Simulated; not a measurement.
# Pr3Mg3Pt3Al2S2Cl2, PBE: a self-consistent calculation at fixed positions

Program: an electronic-structure code (development build), plane waves with its own PAW datasets. The cell is a stack of two films. It was generated, and needn't be a real material.

## Input

Lengths are in Å, energies in eV and positions fractional. Keys for the starting density, mixing and convergence are left out.

```yaml
crystal:
  lattice:
    - [4.035085, -0.003688, 0.000226]
    - [0.007255, -7.923118, 0.019878]
    - [0.000612, -0.027356, 11.280675]
  atoms:
    - { symbol: Pr, position: [0.890407, 0.431105, 0.081296], spin: 2.0 }
    - { symbol: Pr, position: [0.907784, 0.804706, 0.312363], spin: 2.0 }
    - { symbol: Pr, position: [0.910633, 0.316371, 0.409281], spin: 2.0 }
    - { symbol: Mg, position: [0.368792, 0.747837, 0.053891] }
    - { symbol: Mg, position: [0.357815, 0.631274, 0.509209] }
    - { symbol: Mg, position: [0.362766, 0.122842, 0.19901] }
    - { symbol: Pt, position: [0.899407, 0.999734, 0.080227] }
    - { symbol: Pt, position: [0.39608, 0.500579, 0.264254] }
    - { symbol: Pt, position: [0.372897, 0.011399, 0.466562] }
    - { symbol: Al, position: [0.793654, 0.756777, 0.70922] }
    - { symbol: Al, position: [0.316052, 0.618575, 0.871055] }
    - { symbol: S, position: [0.778509, 0.633441, 0.88931] }
    - { symbol: S, position: [0.324475, 0.728786, 0.696682] }
    - { symbol: Cl, position: [0.80031, 0.972886, 0.872821] }
    - { symbol: Cl, position: [0.301385, 0.388737, 0.699543] }
kpoints:
  mp_grid: { grid: [5, 3, 2], shift: [0.5, 0.0, 0.0] }
magnetization:
  spin_polarized: true
scf:
  occupations: { method: fermi_dirac, width: 0.0254 }
hamiltonian:
  pseudopotentials: { kind: paw }
  xc: pbe
basis:
  ecutwfc: 420
```

## Result

- Free energy: -69185.2385 eV per cell, -4612.3492 eV per atom (its zero depends on the PAW datasets)
- Energy extrapolated to zero smearing: -69185.2105 eV per cell
- Valence electrons: 155
- k-points at the start of the run: 16
- Spin: collinear
- Total spin moment of the cell: about 7.2 μB

Electrons near each atom are the smooth valence density's integral over a sphere (radii in Å: Pr 1.40, Mg 1.40, Pt 1.40, Al 1.40, S 1.32, Cl 1.28). The spheres may overlap, only waves up to 11 Å⁻¹ are summed, and the values aren't ionic charges. The spin moments are the program's own, from other spheres that don't overlap.

| Atom | Electrons | Spin moment, μB |
|---|---|---|
| Pr 1 | 10.52 | 2.14 |
| Pr 2 | 10.41 | 2.15 |
| Pr 3 | 10.43 | 2.24 |
| Mg 4 | 9.14 | 0.00 |
| Mg 5 | 9.10 | 0.00 |
| Mg 6 | 9.07 | 0.00 |
| Pt 7 | 17.01 | -0.02 |
| Pt 8 | 17.00 | -0.05 |
| Pt 9 | 16.81 | -0.04 |
| Al 10 | 2.97 | 0.00 |
| Al 11 | 3.36 | 0.00 |
| S 12 | 5.99 | -0.01 |
| S 13 | 6.00 | 0.00 |
| Cl 14 | 6.29 | 0.00 |
| Cl 15 | 6.19 | 0.00 |

Long-wave Fourier components of the smooth valence density, as its integral over the cell times exp(-iG·r), in electrons:

| h k l | d, Å | Re | Im |
|---|---|---|---|
| 0 0 1 | 11.281 | 1.16 | -40.1 |
| 0 1 0 | 7.923 | 1.42 | 14.3 |
| 0 1 1 | 6.499 | -4.87 | 3.33 |
| 0 1 -1 | 6.469 | 12.7 | 6.92 |
| 0 0 2 | 5.640 | 8.28 | -3.24 |
| 0 1 2 | 4.606 | 17.4 | 2.09 |
| 0 1 -2 | 4.584 | 22.3 | 6.29 |
| 1 0 0 | 4.035 | -6.98 | -14.4 |
| 0 2 0 | 3.962 | 25.9 | -1.36 |
| 1 0 1 | 3.800 | 13.2 | 21.7 |
| 1 0 -1 | 3.799 | 20.4 | 22.0 |
| 0 0 3 | 3.760 | -6.71 | -19.6 |
| 0 2 1 | 3.744 | 6.44 | -12.8 |
| 0 2 -1 | 3.732 | 4.26 | 16.5 |

This state isn't known to be the ground state. An open f shell has many self-consistent states, and a run often ends in a higher one.
